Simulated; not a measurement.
# Zn2Te2N4H8, r2SCAN: a self-consistent calculation at fixed positions

Program: an electronic-structure code (development build), plane waves with its own PAW datasets. The cell is strained, with displaced atoms. It was generated, and needn't be a real material.

## Input

Lengths are in Å, energies in eV and positions fractional. Keys for the starting density, mixing and convergence are left out.

```yaml
crystal:
  lattice:
    - [4.327981, 0.016659, -0.037833]
    - [0.027247, 6.883179, -0.121885]
    - [-1.226433, -0.13181, 7.123225]
  atoms:
    - { symbol: Zn, position: [0.771961, 0.956431, 0.541268] }
    - { symbol: Zn, position: [0.21998, 0.462391, 0.449287] }
    - { symbol: Te, position: [0.782486, 0.336673, 0.634105] }
    - { symbol: Te, position: [0.205439, 0.834083, 0.37204] }
    - { symbol: "N", position: [0.838315, 0.843176, 0.827783] }
    - { symbol: "N", position: [0.183057, 0.324901, 0.180589] }
    - { symbol: H, position: [0.808008, 0.684667, 0.810679] }
    - { symbol: H, position: [0.202974, 0.19334, 0.188476] }
    - { symbol: H, position: [0.06599, 0.883575, 0.869403] }
    - { symbol: H, position: [0.964242, 0.370068, 0.124713] }
    - { symbol: "N", position: [0.615431, 0.899283, 0.930983] }
    - { symbol: "N", position: [0.39997, 0.403108, 0.078791] }
    - { symbol: H, position: [0.588891, 0.043437, 0.91686] }
    - { symbol: H, position: [0.399199, 0.544026, 0.084475] }
    - { symbol: H, position: [0.75915, 0.877183, 0.056417] }
    - { symbol: H, position: [0.217147, 0.393285, 0.934601] }
kpoints:
  mp_grid: { grid: [4, 3, 3], shift: [0.0, 0.5, 0.0] }
magnetization:
  spin_polarized: false
scf:
  occupations: { method: cold, width: 0.0281 }
  lower_state_search: "off"
hamiltonian:
  pseudopotentials: { kind: paw }
  xc: r2scan
basis:
  ecutwfc: 500
```

## Result

- Free energy: -22309.5460 eV per cell, -1394.3466 eV per atom (its zero depends on the PAW datasets)
- Energy extrapolated to zero smearing: -22309.5460 eV per cell
- Valence electrons: 84
- k-points at the start of the run: 19
- Spin: not polarised

Electrons near each atom are the smooth valence density's integral over a sphere (radii in Å: Zn 1.40, Te 1.40, N 1.02, H 0.66). The spheres may overlap, only waves up to 11 Å⁻¹ are summed, and the values aren't ionic charges.

| Atom | Electrons |
|---|---|
| Zn 1 | 11.26 |
| Zn 2 | 11.26 |
| Te 3 | 14.20 |
| Te 4 | 14.26 |
| N 5 | 5.60 |
| N 6 | 5.70 |
| H 7 | 0.83 |
| H 8 | 1.18 |
| H 9 | 0.96 |
| H 10 | 0.97 |
| N 11 | 5.65 |
| N 12 | 5.44 |
| H 13 | 1.00 |
| H 14 | 1.07 |
| H 15 | 0.98 |
| H 16 | 0.73 |

Long-wave Fourier components of the smooth valence density, as its integral over the cell times exp(-iG·r), in electrons:

| h k l | d, Å | Re | Im |
|---|---|---|---|
| 0 0 1 | 7.109 | -23.3 | -0.52 |
| 0 1 0 | 6.880 | 0.02 | 0.34 |
| 0 1 -1 | 5.034 | -4.24 | -4.15 |
| 0 1 1 | 4.858 | 4.46 | 3.02 |
| 1 0 0 | 4.259 | 7.10 | 0.18 |
| 1 0 -1 | 3.979 | 20.6 | 0.30 |
| 1 1 0 | 3.624 | 4.10 | 15.8 |
| 1 -1 0 | 3.619 | -3.23 | 14.0 |
| 0 0 2 | 3.554 | 14.3 | 0.98 |
| 1 1 -1 | 3.477 | -14.5 | -2.90 |
| 0 2 0 | 3.440 | 4.65 | 42.0 |
| 1 -1 -1 | 3.413 | 13.5 | -0.71 |
| 1 0 1 | 3.396 | -38.1 | 0.15 |
| 0 1 -2 | 3.205 | 24.6 | -7.53 |

This state isn't known to be the ground state.
